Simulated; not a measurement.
# Sc2Ge4Si2Li, HSE06: a self-consistent calculation at fixed positions

Program: an electronic-structure code (development build), plane waves with its own PAW datasets. The cell is a known structure type with other elements put in, at an estimated volume. It was generated, and needn't be a real material.

## Input

Lengths are in Å, energies in eV and positions fractional. Keys for the starting density, mixing and convergence are left out.

```yaml
crystal:
  lattice:
    - [4.002264, 0.0, 0.0]
    - [2.001132, -10.168022, 0.0]
    - [0.0, 0.0, -4.218681]
  atoms:
    - { symbol: Sc, position: [0.16537, 0.66926, 0.0] }
    - { symbol: Sc, position: [0.83463, 0.33074, 0.0] }
    - { symbol: Ge, position: [0.05651, 0.88698, 0.5] }
    - { symbol: Ge, position: [0.94349, 0.11302, 0.5] }
    - { symbol: Ge, position: [0.4433, 0.1134, 0.0] }
    - { symbol: Ge, position: [0.5567, 0.8866, 0.0] }
    - { symbol: Si, position: [0.28647, 0.42706, 0.5] }
    - { symbol: Si, position: [0.71353, 0.57294, 0.5] }
    - { symbol: Li, position: [0.0, 0.0, 0.0] }
kpoints:
  mp_grid: { grid: [3, 1, 3], shift: [0, 0, 0] }
magnetization:
  spin_polarized: false
scf:
  occupations: { method: fermi_dirac }
hamiltonian:
  pseudopotentials: { kind: paw }
  xc: hse06
basis:
  ecutwfc: 420
```

## Result

The hybrid ran on the mesh above. Its free energy and density were then corrected to a 5×2×4 mesh, by adding the change that a PBE run showed between the two meshes.

- Free energy: -22933.3118 eV per cell, -2548.1458 eV per atom (its zero depends on the PAW datasets)
- Valence electrons: 89
- k-points at the start of the run: 4
- Spin: not polarised

Electrons near each atom are the smooth valence density's integral over a sphere (radii in Å: Sc 1.40, Ge 1.40, Si 1.40, Li 1.40). The spheres may overlap, only waves up to 11 Å⁻¹ are summed, and the values aren't ionic charges.

| Atom | Electrons |
|---|---|
| Sc 1 | 9.27 |
| Sc 2 | 9.27 |
| Ge 3 | 12.98 |
| Ge 4 | 12.98 |
| Ge 5 | 13.04 |
| Ge 6 | 13.04 |
| Si 7 | 3.20 |
| Si 8 | 3.20 |
| Li 9 | 3.98 |

Long-wave Fourier components of the smooth valence density, as its integral over the cell times exp(-iG·r), in electrons:

| h k l | d, Å | Re | Im |
|---|---|---|---|
| 0 1 0 | 10.168 | 27.1 | 0.00 |
| 0 2 0 | 5.084 | 3.44 | 0.00 |
| 0 0 1 | 4.219 | 13.9 | 0.00 |
| 1 0 0 | 3.927 | 8.97 | 0.00 |
| 1 1 0 | 3.927 | 8.96 | 0.00 |
| 0 1 1 | 3.897 | -1.77 | 0.00 |
| 0 1 -1 | 3.897 | -1.77 | 0.00 |
| 1 2 0 | 3.446 | -9.65 | 0.00 |
| 1 -1 0 | 3.446 | -9.66 | 0.00 |
| 0 3 0 | 3.389 | -6.99 | 0.00 |
| 0 2 1 | 3.247 | -6.64 | 0.00 |
| 0 2 -1 | 3.247 | -6.64 | 0.00 |
| 1 0 1 | 2.874 | -27.0 | 0.00 |
| 1 0 -1 | 2.874 | -27.0 | 0.00 |

This state isn't known to be the ground state.
